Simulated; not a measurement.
# ScLi3, PBE: a self-consistent calculation at fixed positions

Program: an electronic-structure code (development build), plane waves with its own PAW datasets. The cell is a known structure type with other elements put in, then strained and with its atoms displaced. It was generated, and needn't be a real material.

## Input

Lengths are in Å, energies in eV and positions fractional. Keys for the starting density, mixing and convergence are left out.

```yaml
crystal:
  lattice:
    - [3.829321, -0.011984, -0.026774]
    - [-0.011984, 3.779053, 0.002314]
    - [-0.026774, 0.002314, 3.861042]
  atoms:
    - { symbol: Sc, position: [0.996969, 0.034438, 0.983792] }
    - { symbol: Li, position: [0.016693, 0.50032, 0.479462] }
    - { symbol: Li, position: [0.525362, 0.011125, 0.520616] }
    - { symbol: Li, position: [0.486045, 0.48691, 0.971087] }
kpoints:
  mp_grid: { grid: [5, 5, 5], shift: [0.5, 0.0, 0.0] }
magnetization:
  spin_polarized: false
scf:
  occupations: { method: fermi_dirac }
  lower_state_search: "off"
hamiltonian:
  pseudopotentials: { kind: paw }
  xc: pbe
basis:
  ecutwfc: 420
```

## Result

- Free energy: -2747.4651 eV per cell, -686.8663 eV per atom (its zero depends on the PAW datasets)
- Energy extrapolated to zero smearing: -2747.3839 eV per cell
- Valence electrons: 20
- k-points at the start of the run: 63
- Spin: not polarised

Electrons near each atom are the smooth valence density's integral over a sphere (radii in Å: Sc 1.40, Li 1.40). The spheres may overlap, only waves up to 11 Å⁻¹ are summed, and the values aren't ionic charges.

| Atom | Electrons |
|---|---|
| Sc 1 | 9.62 |
| Li 2 | 3.04 |
| Li 3 | 3.04 |
| Li 4 | 3.05 |

Long-wave Fourier components of the smooth valence density, as its integral over the cell times exp(-iG·r), in electrons:

| h k l | d, Å | Re | Im |
|---|---|---|---|
| 0 0 1 | 3.861 | 5.38 | 1.18 |
| 1 0 0 | 3.829 | 5.42 | 0.06 |
| 0 1 0 | 3.779 | 5.18 | -1.93 |
| 1 0 -1 | 2.738 | 4.03 | 0.03 |
| 0 1 1 | 2.702 | 4.00 | -0.53 |
| 1 0 1 | 2.700 | 3.91 | -0.30 |
| 0 1 -1 | 2.699 | 3.66 | -1.91 |
| 1 -1 0 | 2.698 | 3.80 | 1.63 |
| 1 1 0 | 2.681 | 3.84 | -0.25 |
| 1 -1 -1 | 2.223 | 9.11 | 0.07 |
| 1 1 -1 | 2.212 | 8.96 | -1.87 |
| 1 -1 1 | 2.201 | 8.87 | 1.50 |
| 1 1 1 | 2.193 | 8.95 | -0.41 |
| 0 0 2 | 1.930 | 8.18 | 1.35 |

This state isn't known to be the ground state.
